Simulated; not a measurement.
# Cs4C4N4S4, PBE: a self-consistent calculation at fixed positions

Program: an electronic-structure code (development build), plane waves with its own PAW datasets. The cell matches entry 1528715 of the Crystallography Open Database, at 0.976 times its volume per atom.

## Input

Lengths are in Å, energies in eV and positions fractional. Keys for the starting density, mixing and convergence are left out.

```yaml
crystal:
  lattice:
    - [7.914659, 0.0, 0.0]
    - [0.0, 6.281727, 0.0]
    - [0.0, 0.0, 8.265849]
  atoms:
    - { symbol: Cs, position: [0.174, 0.25, 0.106] }
    - { symbol: Cs, position: [0.326, 0.75, 0.606] }
    - { symbol: Cs, position: [0.674, 0.25, 0.394] }
    - { symbol: Cs, position: [0.826, 0.75, 0.894] }
    - { symbol: C, position: [0.172, 0.25, 0.559] }
    - { symbol: C, position: [0.328, 0.75, 0.059] }
    - { symbol: C, position: [0.672, 0.25, 0.941] }
    - { symbol: C, position: [0.828, 0.75, 0.441] }
    - { symbol: "N", position: [0.28, 0.25, 0.472] }
    - { symbol: "N", position: [0.22, 0.75, 0.972] }
    - { symbol: "N", position: [0.78, 0.25, 0.028] }
    - { symbol: "N", position: [0.72, 0.75, 0.528] }
    - { symbol: S, position: [0.0194, 0.25, 0.689] }
    - { symbol: S, position: [0.4806, 0.75, 0.189] }
    - { symbol: S, position: [0.5194, 0.25, 0.811] }
    - { symbol: S, position: [0.9806, 0.75, 0.311] }
kpoints:
  mp_grid: { grid: [3, 3, 2], shift: [0.5, 0.0, 0.0] }
magnetization:
  spin_polarized: false
scf:
  occupations: { method: methfessel_paxton, width: 0.1063 }
  lower_state_search: "off"
hamiltonian:
  pseudopotentials: { kind: paw }
  xc: pbe
basis:
  ecutwfc: 420
```

## Result

- Free energy: -28837.0578 eV per cell, -1802.3161 eV per atom (its zero depends on the PAW datasets)
- Energy extrapolated to zero smearing: -28837.0578 eV per cell
- Valence electrons: 96
- k-points at the start of the run: 8
- Spin: not polarised

Electrons near each atom are the smooth valence density's integral over a sphere (radii in Å: Cs 1.40, C 1.06, N 1.02, S 1.32). The spheres may overlap, only waves up to 11 Å⁻¹ are summed, and the values aren't ionic charges.

| Atom | Electrons |
|---|---|
| Cs 1 | 6.69 |
| Cs 2 | 6.69 |
| Cs 3 | 6.69 |
| Cs 4 | 6.69 |
| C 5 | 5.14 |
| C 6 | 5.14 |
| C 7 | 5.14 |
| C 8 | 5.14 |
| N 9 | 5.46 |
| N 10 | 5.46 |
| N 11 | 5.46 |
| N 12 | 5.46 |
| S 13 | 5.71 |
| S 14 | 5.71 |
| S 15 | 5.71 |
| S 16 | 5.71 |

Long-wave Fourier components of the smooth valence density, as its integral over the cell times exp(-iG·r), in electrons:

| h k l | d, Å | Re | Im |
|---|---|---|---|
| 1 0 1 | 5.717 | -0.44 | 0.00 |
| 1 0 -1 | 5.717 | -0.44 | 0.00 |
| 0 1 1 | 5.001 | 3.89 | 0.00 |
| 0 1 -1 | 5.001 | -3.89 | 0.00 |
| 1 1 1 | 4.228 | 12.6 | 0.00 |
| 1 1 -1 | 4.228 | 12.6 | 0.00 |
| 1 -1 1 | 4.228 | -12.6 | 0.00 |
| 1 -1 -1 | 4.228 | -12.6 | 0.00 |
| 0 0 2 | 4.133 | 17.4 | 0.00 |
| 2 0 0 | 3.957 | -17.4 | 0.00 |
| 1 0 2 | 3.663 | -16.2 | 0.00 |
| 1 0 -2 | 3.663 | 16.2 | 0.00 |
| 2 0 1 | 3.569 | -0.70 | 0.00 |
| 2 0 -1 | 3.569 | 0.70 | 0.00 |

This state isn't known to be the ground state.
